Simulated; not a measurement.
# Ti2Cl2O2, r2SCAN +U: a self-consistent calculation at fixed positions

Program: an electronic-structure code (development build), plane waves with its own PAW datasets. The cell matches entry 1538554 of the Crystallography Open Database, at 0.961 times its volume per atom.

## Input

Lengths are in Å, energies in eV and positions fractional. Keys for the starting density, mixing and convergence are left out.

```yaml
crystal:
  lattice:
    - [3.74056159, 0.0, 0.0]
    - [0.0, 3.33590981, 0.0]
    - [0.0, 0.0, 7.92525318]
  atoms:
    - { symbol: Ti, position: [0.0, 0.5, 0.122] }
    - { symbol: Ti, position: [0.5, 0.0, 0.878] }
    - { symbol: Cl, position: [0.0, 0.0, 0.32] }
    - { symbol: Cl, position: [0.5, 0.5, 0.68] }
    - { symbol: O, position: [0.0, 0.0, 0.935] }
    - { symbol: O, position: [0.5, 0.5, 0.065] }
kpoints:
  mp_grid: { grid: [5, 5, 3], shift: [0.0, 0.0, 0.5] }
magnetization:
  spin_polarized: true
scf:
  occupations: { method: gaussian, width: 0.1663 }
hamiltonian:
  pseudopotentials: { kind: paw }
  xc: r2scan
  hubbard:
    projectors: all-electron-ortho-atomic
    sites: [{ species: Ti, l: d, u_eff: 6.54 }]
basis:
  ecutwfc: 500
```

## Result

- Free energy: -8315.7253 eV per cell, -1385.9542 eV per atom (its zero depends on the PAW datasets)
- Energy extrapolated to zero smearing: -8315.7253 eV per cell
- Valence electrons: 50
- k-points at the start of the run: 18
- Spin: collinear
- Total spin moment of the cell: about 2.0 μB

Electrons near each atom are the smooth valence density's integral over a sphere (radii in Å: Ti 1.40, Cl 1.28, O 0.95). The spheres may overlap, only waves up to 11 Å⁻¹ are summed, and the values aren't ionic charges. The spin moments are the program's own, from other spheres that don't overlap.

| Atom | Electrons | Spin moment, μB |
|---|---|---|
| Ti 1 | 11.41 | 0.70 |
| Ti 2 | 11.41 | 0.70 |
| Cl 3 | 6.42 | 0.00 |
| Cl 4 | 6.42 | 0.00 |
| O 5 | 5.89 | -0.02 |
| O 6 | 5.89 | -0.02 |

Long-wave Fourier components of the smooth valence density, as its integral over the cell times exp(-iG·r), in electrons:

| h k l | d, Å | Re | Im |
|---|---|---|---|
| 0 0 1 | 7.925 | 20.8 | 0.00 |
| 0 0 2 | 3.963 | 1.67 | 0.00 |
| 1 0 1 | 3.383 | 0.00 | -14.4 |
| 1 0 -1 | 3.383 | 0.00 | 14.4 |
| 0 1 1 | 3.075 | 0.00 | 7.04 |
| 0 1 -1 | 3.075 | 0.00 | -7.04 |
| 1 0 2 | 2.720 | 0.00 | -2.49 |
| 1 0 -2 | 2.720 | 0.00 | 2.49 |
| 0 0 3 | 2.642 | -0.20 | 0.00 |
| 0 1 2 | 2.552 | 0.00 | 22.5 |
| 0 1 -2 | 2.552 | 0.00 | -22.5 |
| 1 1 0 | 2.490 | 0.80 | 0.00 |
| 1 -1 0 | 2.490 | 0.80 | 0.00 |
| 1 1 1 | 2.375 | -3.38 | 0.00 |

This state isn't known to be the ground state.
